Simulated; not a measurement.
# F4S2Yb3, PBE: a self-consistent calculation at fixed positions

Program: an electronic-structure code (development build), plane waves with its own PAW datasets. The cell is a slab in vacuum. It was generated, and needn't be a real material.

## Input

Lengths are in Å, energies in eV and positions fractional. Keys for the starting density, mixing and convergence are left out.

```yaml
crystal:
  lattice:
    - [3.777986, 0.0, 0.0]
    - [0.032309, -3.883671, 0.0]
    - [0.0, 0.0, 18.77041]
  atoms:
    - { symbol: F, position: [0.721716, 0.735812, 0.334255] }
    - { symbol: F, position: [0.253125, 0.246002, 0.329212] }
    - { symbol: F, position: [0.760304, 0.756184, 0.175147] }
    - { symbol: F, position: [0.194031, 0.264306, 0.178412] }
    - { symbol: S, position: [0.284173, 0.721767, 0.067565] }
    - { symbol: S, position: [0.148594, 0.741333, 0.438041] }
    - { symbol: Yb, position: [0.257288, 0.821049, 0.258263] }
    - { symbol: Yb, position: [0.689535, 0.380477, 0.416945] }
    - { symbol: Yb, position: [0.755667, 0.165116, 0.087654] }
kpoints:
  mp_grid: { grid: [5, 5, 1], shift: [0.0, 0.0, 0.0] }
magnetization:
  spin_polarized: false
scf:
  occupations: { method: fermi_dirac }
  lower_state_search: "off"
hamiltonian:
  pseudopotentials: { kind: paw }
  xc: pbe
basis:
  ecutwfc: 420
```

## Result

- Free energy: -46435.1869 eV per cell, -5159.4652 eV per atom (its zero depends on the PAW datasets)
- Energy extrapolated to zero smearing: -46434.8877 eV per cell
- Valence electrons: 112
- k-points at the start of the run: 13
- Spin: not polarised

Electrons near each atom are the smooth valence density's integral over a sphere (radii in Å: F 0.96, S 1.32, Yb 1.40). The spheres may overlap, only waves up to 11 Å⁻¹ are summed, and the values aren't ionic charges.

| Atom | Electrons |
|---|---|
| F 1 | 6.78 |
| F 2 | 6.76 |
| F 3 | 6.72 |
| F 4 | 6.72 |
| S 5 | 5.43 |
| S 6 | 5.59 |
| Yb 7 | 22.02 |
| Yb 8 | 22.31 |
| Yb 9 | 22.01 |

Long-wave Fourier components of the smooth valence density, as its integral over the cell times exp(-iG·r), in electrons:

| h k l | d, Å | Re | Im |
|---|---|---|---|
| 0 0 1 | 18.770 | -2.31 | -77.1 |
| 0 0 2 | 9.385 | -8.53 | 2.26 |
| 0 0 3 | 6.257 | 1.12 | -28.4 |
| 0 0 4 | 4.693 | -12.1 | -1.70 |
| 0 1 0 | 3.884 | 2.26 | -4.10 |
| 0 1 1 | 3.803 | 23.8 | -8.78 |
| 0 1 -1 | 3.803 | 14.1 | 1.55 |
| 1 0 0 | 3.778 | -4.26 | 10.4 |
| 0 0 5 | 3.754 | -3.93 | -22.4 |
| 1 0 1 | 3.704 | 2.54 | 3.58 |
| 1 0 -1 | 3.704 | 8.15 | -0.75 |
| 0 1 2 | 3.589 | -15.2 | -42.5 |
| 0 1 -2 | 3.589 | -5.64 | -5.31 |
| 1 0 2 | 3.505 | 1.02 | 22.9 |

This state isn't known to be the ground state.
